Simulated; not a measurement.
# Ta2S4Sn2, PBE: a self-consistent calculation at fixed positions

Program: an electronic-structure code (development build), plane waves with its own PAW datasets. The cell matches entry 1524322 of the Crystallography Open Database, at 0.990 times its volume per atom.

## Input

Lengths are in Å, energies in eV and positions fractional. Keys for the starting density, mixing and convergence are left out.

```yaml
crystal:
  lattice:
    - [1.643194, 2.846094, 0.0]
    - [-1.643194, 2.846094, 0.0]
    - [0.0, 0.0, 17.338735]
  atoms:
    - { symbol: Ta, position: [0.3333, 0.3334, 0.25] }
    - { symbol: Ta, position: [0.6666, 0.6667, 0.75] }
    - { symbol: S, position: [0.0, 0.0, 0.16] }
    - { symbol: S, position: [0.0, 0.0, 0.66] }
    - { symbol: S, position: [0.0, 0.0, 0.34] }
    - { symbol: S, position: [0.0, 0.0, 0.84] }
    - { symbol: Sn, position: [0.0, 0.0, 0.0] }
    - { symbol: Sn, position: [0.0, 0.0, 0.5] }
kpoints:
  mp_grid: { grid: [6, 6, 1], shift: [0.0, 0.0, 0.5] }
magnetization:
  spin_polarized: false
scf:
  occupations: { method: fermi_dirac }
  lower_state_search: "off"
hamiltonian:
  pseudopotentials: { kind: paw }
  xc: pbe
basis:
  ecutwfc: 420
```

## Result

- Free energy: -35528.0995 eV per cell, -4441.0124 eV per atom (its zero depends on the PAW datasets)
- Energy extrapolated to zero smearing: -35528.0459 eV per cell
- Valence electrons: 78
- k-points at the start of the run: 13
- Spin: not polarised

Electrons near each atom are the smooth valence density's integral over a sphere (radii in Å: Ta 1.40, S 1.32, Sn 1.40). The spheres may overlap, only waves up to 11 Å⁻¹ are summed, and the values aren't ionic charges.

| Atom | Electrons |
|---|---|
| Ta 1 | 11.44 |
| Ta 2 | 11.44 |
| S 3 | 5.57 |
| S 4 | 5.57 |
| S 5 | 5.57 |
| S 6 | 5.57 |
| Sn 7 | 12.11 |
| Sn 8 | 12.11 |

Long-wave Fourier components of the smooth valence density, as its integral over the cell times exp(-iG·r), in electrons:

| h k l | d, Å | Re | Im |
|---|---|---|---|
| 0 0 2 | 8.669 | -7.16 | 0.00 |
| 0 0 4 | 4.335 | 28.7 | 0.00 |
| 0 0 6 | 2.890 | 13.0 | 0.00 |
| 0 1 0 | 2.846 | 18.8 | 0.00 |
| 1 0 0 | 2.846 | 18.8 | 0.00 |
| 1 1 0 | 2.846 | 18.8 | 0.00 |
| 0 1 1 | 2.808 | -10.5 | 0.00 |
| 0 1 -1 | 2.808 | 10.5 | 0.00 |
| 1 0 1 | 2.808 | -10.5 | 0.00 |
| 1 0 -1 | 2.808 | 10.5 | 0.00 |
| 1 1 1 | 2.808 | 10.5 | 0.00 |
| 1 1 -1 | 2.808 | -10.5 | 0.00 |
| 0 1 2 | 2.704 | 16.8 | 0.00 |
| 0 1 -2 | 2.704 | 16.8 | 0.00 |

This state isn't known to be the ground state.
